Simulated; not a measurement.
# F4Ni2, a composed functional: a self-consistent calculation at fixed positions

Program: an electronic-structure code (development build), plane waves with its own PAW datasets. The cell matches entry 2100984 of the Crystallography Open Database, at 1.017 times its volume per atom.

## Input

Lengths are in Å, energies in eV and positions fractional. Keys for the starting density, mixing and convergence are left out.

```yaml
crystal:
  lattice:
    - [4.67526041, 0.0, 0.0]
    - [0.0, 4.67526041, 0.0]
    - [0.0, 0.0, 3.10055122]
  atoms:
    - { symbol: F, position: [0.30369, 0.30369, 0.0] }
    - { symbol: F, position: [0.19631, 0.80369, 0.5] }
    - { symbol: F, position: [0.69631, 0.69631, 0.0] }
    - { symbol: F, position: [0.80369, 0.19631, 0.5] }
    - { symbol: Ni, position: [0.0, 0.0, 0.0], spin: 2.0 }
    - { symbol: Ni, position: [0.5, 0.5, 0.5], spin: -2.0 }
kpoints:
  mp_grid: { grid: [4, 4, 6], shift: [0, 0, 0] }
magnetization:
  spin_polarized: true
scf:
  occupations: { method: fermi_dirac }
hamiltonian:
  pseudopotentials: { kind: paw }
  xc:
    exchange: pbe
    correlation: pbe
    exx: { coeff: 0.403, omega: 0.257 }
basis:
  ecutwfc: 420
```

## Result

- Free energy: -14911.1302 eV per cell, -2485.1884 eV per atom (its zero depends on the PAW datasets)
- Energy extrapolated to zero smearing: -14911.1302 eV per cell
- Valence electrons: 64
- k-points at the start of the run: 28
- Spin: collinear
- Total spin moment of the cell: about 0.0 μB

Electrons near each atom are the smooth valence density's integral over a sphere (radii in Å: F 0.96, Ni 1.38). The spheres may overlap, only waves up to 11 Å⁻¹ are summed, and the values aren't ionic charges. The spin moments are the program's own, from other spheres that don't overlap.

| Atom | Electrons | Spin moment, μB |
|---|---|---|
| F 1 | 6.80 | -0.03 |
| F 2 | 6.80 | 0.03 |
| F 3 | 6.80 | -0.03 |
| F 4 | 6.80 | 0.03 |
| Ni 5 | 17.42 | 1.80 |
| Ni 6 | 17.42 | -1.80 |

Long-wave Fourier components of the smooth valence density, as its integral over the cell times exp(-iG·r), in electrons:

| h k l | d, Å | Re | Im |
|---|---|---|---|
| 1 1 0 | 3.306 | 30.3 | 0.00 |
| 1 -1 0 | 3.306 | 30.3 | 0.00 |
| 0 1 1 | 2.584 | 18.2 | 0.00 |
| 0 1 -1 | 2.584 | 18.2 | 0.00 |
| 1 0 1 | 2.584 | 18.2 | 0.00 |
| 1 0 -1 | 2.584 | 18.2 | 0.00 |
| 0 2 0 | 2.338 | 8.97 | 0.00 |
| 2 0 0 | 2.338 | 8.97 | 0.00 |
| 1 1 1 | 2.261 | -16.2 | 0.00 |
| 1 1 -1 | 2.261 | -16.2 | 0.00 |
| 1 -1 1 | 2.261 | 16.2 | 0.00 |
| 1 -1 -1 | 2.261 | 16.2 | 0.00 |
| 1 2 0 | 2.091 | 9.94 | 0.00 |
| 1 -2 0 | 2.091 | -9.94 | 0.00 |

This state isn't known to be the ground state.
